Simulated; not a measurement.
# Se2ScRb, a composed functional: a self-consistent calculation at fixed positions

Program: an electronic-structure code (development build), plane waves with its own PAW datasets. The cell is a known structure type with other elements put in, at an estimated volume, with no exact symmetry. It was generated, and needn't be a real material.

## Input

Lengths are in Å, energies in eV and positions fractional. Keys for the starting density, mixing and convergence are left out.

```yaml
crystal:
  lattice:
    - [2.05078156, 3.58402977, -0.00697221]
    - [-2.05993589, 3.58931453, -0.00048669]
    - [-0.0090556, -2.39915377, 7.66132329]
  atoms:
    - { symbol: Se, position: [0.133366, 0.319257, 0.709539] }
    - { symbol: Se, position: [0.798123, 0.675992, 0.290519] }
    - { symbol: Sc, position: [0.547871, 0.525678, 0.501295] }
    - { symbol: Rb, position: [0.943291, 0.982707, 0.026479] }
kpoints:
  mp_grid: { grid: [5, 5, 3], shift: [0.5, 0.5, 0.5] }
magnetization:
  spin_polarized: false
scf:
  occupations: { method: fermi_dirac, width: 0.011 }
  lower_state_search: "off"
hamiltonian:
  pseudopotentials: { kind: paw }
  xc: { exchange: pbe, correlation: pbe }
basis:
  ecutwfc: 420
```

## Result

- Free energy: -16346.7187 eV per cell, -4086.6797 eV per atom (its zero depends on the PAW datasets)
- Energy extrapolated to zero smearing: -16346.7187 eV per cell
- Valence electrons: 52
- k-points at the start of the run: 38
- Spin: not polarised

Electrons near each atom are the smooth valence density's integral over a sphere (radii in Å: Se 1.40, Sc 1.40, Rb 1.40). The spheres may overlap, only waves up to 11 Å⁻¹ are summed, and the values aren't ionic charges.

| Atom | Electrons |
|---|---|
| Se 1 | 15.09 |
| Se 2 | 15.12 |
| Sc 3 | 9.47 |
| Rb 4 | 7.52 |

Long-wave Fourier components of the smooth valence density, as its integral over the cell times exp(-iG·r), in electrons:

| h k l | d, Å | Re | Im |
|---|---|---|---|
| 0 0 1 | 7.659 | -9.74 | -1.19 |
| 0 0 2 | 3.829 | -9.45 | -1.87 |
| 1 1 -1 | 3.545 | 2.13 | 7.13 |
| 0 1 0 | 3.529 | -12.5 | 1.54 |
| 1 0 0 | 3.519 | 9.68 | 6.45 |
| 1 1 0 | 3.422 | -12.5 | -6.37 |
| 0 1 -1 | 3.408 | -6.53 | -0.01 |
| 1 0 -1 | 3.406 | -11.5 | -4.53 |
| 1 1 -2 | 3.045 | 28.1 | 4.88 |
| 0 1 1 | 3.035 | 32.2 | -0.98 |
| 1 0 1 | 3.022 | 25.4 | 2.26 |
| 1 1 1 | 2.825 | 4.83 | 5.45 |
| 1 0 -2 | 2.821 | -2.92 | 4.13 |
| 0 1 -2 | 2.817 | 14.7 | 2.74 |

This state isn't known to be the ground state.
